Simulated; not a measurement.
# F6MgPt, PBEsol: a self-consistent calculation at fixed positions

Program: an electronic-structure code (development build), plane waves with its own PAW datasets. The cell is a known structure type with other elements put in, at an estimated volume. It was generated, and needn't be a real material.

## Input

Lengths are in Å, energies in eV and positions fractional. Keys for the starting density, mixing and convergence are left out.

```yaml
crystal:
  lattice:
    - [2.532994, 4.387267, 0.0]
    - [-2.532994, 4.387267, 0.0]
    - [0.0, -2.924845, 4.570914]
  atoms:
    - { symbol: F, position: [0.244, 0.624, 0.775] }
    - { symbol: F, position: [0.907, 0.244, 0.775] }
    - { symbol: F, position: [0.624, 0.907, 0.775] }
    - { symbol: F, position: [0.756, 0.376, 0.225] }
    - { symbol: F, position: [0.093, 0.756, 0.225] }
    - { symbol: F, position: [0.376, 0.093, 0.225] }
    - { symbol: Mg, position: [0.5, 0.5, 0.5] }
    - { symbol: Pt, position: [0.0, 0.0, 0.0] }
kpoints:
  mp_grid: { grid: [4, 4, 4], shift: [0.0, 0.0, 0.0] }
magnetization:
  spin_polarized: false
scf:
  occupations: { method: methfessel_paxton, width: 0.2688 }
  lower_state_search: "off"
hamiltonian:
  pseudopotentials: { kind: paw }
  xc: pbesol
basis:
  ecutwfc: 420
```

## Result

- Free energy: -19098.6557 eV per cell, -2387.3320 eV per atom (its zero depends on the PAW datasets)
- Energy extrapolated to zero smearing: -19098.6557 eV per cell
- Valence electrons: 70
- k-points at the start of the run: 14
- Spin: not polarised

Electrons near each atom are the smooth valence density's integral over a sphere (radii in Å: F 0.96, Mg 1.40, Pt 1.40). The spheres may overlap, only waves up to 11 Å⁻¹ are summed, and the values aren't ionic charges.

| Atom | Electrons |
|---|---|
| F 1 | 6.76 |
| F 2 | 6.76 |
| F 3 | 6.76 |
| F 4 | 6.76 |
| F 5 | 6.76 |
| F 6 | 6.76 |
| Mg 7 | 9.15 |
| Pt 8 | 18.20 |

Long-wave Fourier components of the smooth valence density, as its integral over the cell times exp(-iG·r), in electrons:

| h k l | d, Å | Re | Im |
|---|---|---|---|
| 0 0 1 | 4.571 | 11.7 | 0.00 |
| 0 1 0 | 4.179 | 7.35 | 0.00 |
| 1 0 0 | 4.179 | 7.35 | 0.00 |
| 1 1 -1 | 4.179 | 7.35 | 0.00 |
| 0 1 -1 | 3.696 | 23.1 | 0.00 |
| 1 0 -1 | 3.696 | 23.1 | 0.00 |
| 1 1 0 | 3.696 | 23.1 | 0.00 |
| 0 1 1 | 2.701 | 13.9 | 0.00 |
| 1 0 1 | 2.701 | 13.9 | 0.00 |
| 1 1 -2 | 2.701 | 13.9 | 0.00 |
| 1 2 -1 | 2.533 | 1.28 | 0.00 |
| 1 -1 0 | 2.533 | 1.28 | 0.00 |
| 2 1 -1 | 2.533 | 1.28 | 0.00 |
| 0 1 -2 | 2.326 | 1.05 | 0.00 |

This state isn't known to be the ground state.
